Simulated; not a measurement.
# VY, a composed functional +U: a self-consistent calculation at fixed positions

Program: an electronic-structure code (development build), plane waves with its own PAW datasets. The cell is a known structure type with other elements put in, then strained and with its atoms displaced. It was generated, and needn't be a real material.

## Input

Lengths are in Å, energies in eV and positions fractional. Keys for the starting density, mixing and convergence are left out.

```yaml
crystal:
  lattice:
    - [3.493858, 0.017088, -0.031906]
    - [0.017088, 3.527633, -0.000454]
    - [-0.031906, -0.000454, 3.509462]
  atoms:
    - { symbol: V, position: [0.996071, 0.942919, 0.962002] }
    - { symbol: "Y", position: [0.472944, 0.506141, 0.39499] }
kpoints:
  mp_grid: { grid: [5, 5, 5], shift: [0.0, 0.0, 0.5] }
magnetization:
  spin_polarized: false
scf:
  occupations: { method: fermi_dirac, width: 0.0621 }
  lower_state_search: "off"
hamiltonian:
  pseudopotentials: { kind: paw }
  xc: { exchange: pbe, correlation: pbe }
  hubbard:
    projectors: all-electron-ortho-atomic
    sites: [{ species: V, l: d, u_eff: 4.75 }]
basis:
  ecutwfc: 420
```

## Result

- Free energy: -6755.0451 eV per cell, -3377.5226 eV per atom (its zero depends on the PAW datasets)
- Energy extrapolated to zero smearing: -6755.0318 eV per cell
- Valence electrons: 24
- k-points at the start of the run: 63
- Spin: not polarised

Electrons near each atom are the smooth valence density's integral over a sphere (radii in Å: V 1.40, Y 1.40). The spheres may overlap, only waves up to 11 Å⁻¹ are summed, and the values aren't ionic charges.

| Atom | Electrons |
|---|---|
| V 1 | 12.00 |
| Y 2 | 9.11 |

Eigenvalues of the Hubbard occupation matrices (for one spin):

- V 1 3d: 0.03 0.06 0.22 0.70 0.87

Long-wave Fourier components of the smooth valence density, as its integral over the cell times exp(-iG·r), in electrons:

| h k l | d, Å | Re | Im |
|---|---|---|---|
| 0 1 0 | 3.527 | 2.41 | 3.51 |
| 0 0 1 | 3.509 | 4.07 | -1.65 |
| 1 0 0 | 3.493 | 3.11 | -0.82 |
| 1 0 -1 | 2.498 | 10.7 | -3.46 |
| 1 1 0 | 2.494 | 10.7 | 3.22 |
| 0 1 -1 | 2.488 | 10.3 | -1.77 |
| 0 1 1 | 2.488 | 9.18 | 6.37 |
| 1 -1 0 | 2.470 | 10.7 | -1.50 |
| 1 0 1 | 2.453 | 9.55 | 4.80 |
| 1 1 -1 | 2.046 | 3.11 | 2.33 |
| 1 -1 -1 | 2.032 | 2.33 | -1.93 |
| 1 1 1 | 2.021 | 2.74 | 1.36 |
| 1 -1 1 | 2.008 | 3.69 | -2.73 |
| 0 2 0 | 1.764 | 5.85 | 3.05 |

A later search on this cell and these settings reached a state 13 meV per atom lower, so the state above isn't the ground state.
